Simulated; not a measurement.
# Fe2AlB2, a composed functional: a self-consistent calculation at fixed positions

Program: an electronic-structure code (development build), plane waves with its own PAW datasets. The cell is strained, with displaced atoms. It was generated, and needn't be a real material.

## Input

Lengths are in Å, energies in eV and positions fractional. Keys for the starting density, mixing and convergence are left out.

```yaml
crystal:
  lattice:
    - [2.95757, 0.000917, 0.000734]
    - [1.477059, -5.574671, -0.001904]
    - [-0.000718, -0.001179, -2.893226]
  atoms:
    - { symbol: Fe, position: [0.151757, 0.725494, 0.98082] }
    - { symbol: Fe, position: [0.862197, 0.286431, 0.978119] }
    - { symbol: Al, position: [0.504262, 0.011367, 0.506651] }
    - { symbol: B, position: [0.705788, 0.592904, 0.505571] }
    - { symbol: B, position: [0.318249, 0.415631, 0.505062] }
kpoints:
  mp_grid: { grid: [6, 3, 6], shift: [0.0, 0.0, 0.0] }
magnetization:
  spin_polarized: false
scf:
  occupations: { method: gaussian, width: 0.1055 }
  lower_state_search: "off"
hamiltonian:
  pseudopotentials: { kind: paw }
  xc: { exchange: b88, correlation: lda }
basis:
  ecutwfc: 420
```

## Result

- Free energy: -9905.3509 eV per cell, -1981.0702 eV per atom (its zero depends on the PAW datasets)
- Energy extrapolated to zero smearing: -9905.3354 eV per cell
- Valence electrons: 41
- k-points at the start of the run: 56
- Spin: not polarised

Electrons near each atom are the smooth valence density's integral over a sphere (radii in Å: Fe 1.40, Al 1.40, B 1.15). The spheres may overlap, only waves up to 11 Å⁻¹ are summed, and the values aren't ionic charges.

| Atom | Electrons |
|---|---|
| Fe 1 | 16.24 |
| Fe 2 | 16.30 |
| Al 3 | 2.56 |
| B 4 | 3.28 |
| B 5 | 3.31 |

Long-wave Fourier components of the smooth valence density, as its integral over the cell times exp(-iG·r), in electrons:

| h k l | d, Å | Re | Im |
|---|---|---|---|
| 0 1 0 | 5.575 | -7.63 | 0.17 |
| 0 0 1 | 2.893 | 19.3 | 3.09 |
| 1 0 0 | 2.859 | 12.4 | -0.52 |
| 1 1 0 | 2.858 | 13.8 | -1.10 |
| 0 2 0 | 2.788 | -18.9 | 1.41 |
| 0 1 1 | 2.569 | -2.12 | -0.43 |
| 0 1 -1 | 2.567 | -2.43 | 0.70 |
| 1 -1 0 | 2.315 | -15.8 | 0.03 |
| 1 2 0 | 2.314 | -15.3 | 1.82 |
| 1 0 -1 | 2.034 | 10.8 | -1.84 |
| 1 1 -1 | 2.034 | 11.0 | -2.34 |
| 1 1 1 | 2.033 | 11.5 | 0.52 |
| 1 0 1 | 2.033 | 10.7 | 0.85 |
| 0 2 1 | 2.008 | -16.1 | -0.84 |

This state isn't known to be the ground state.
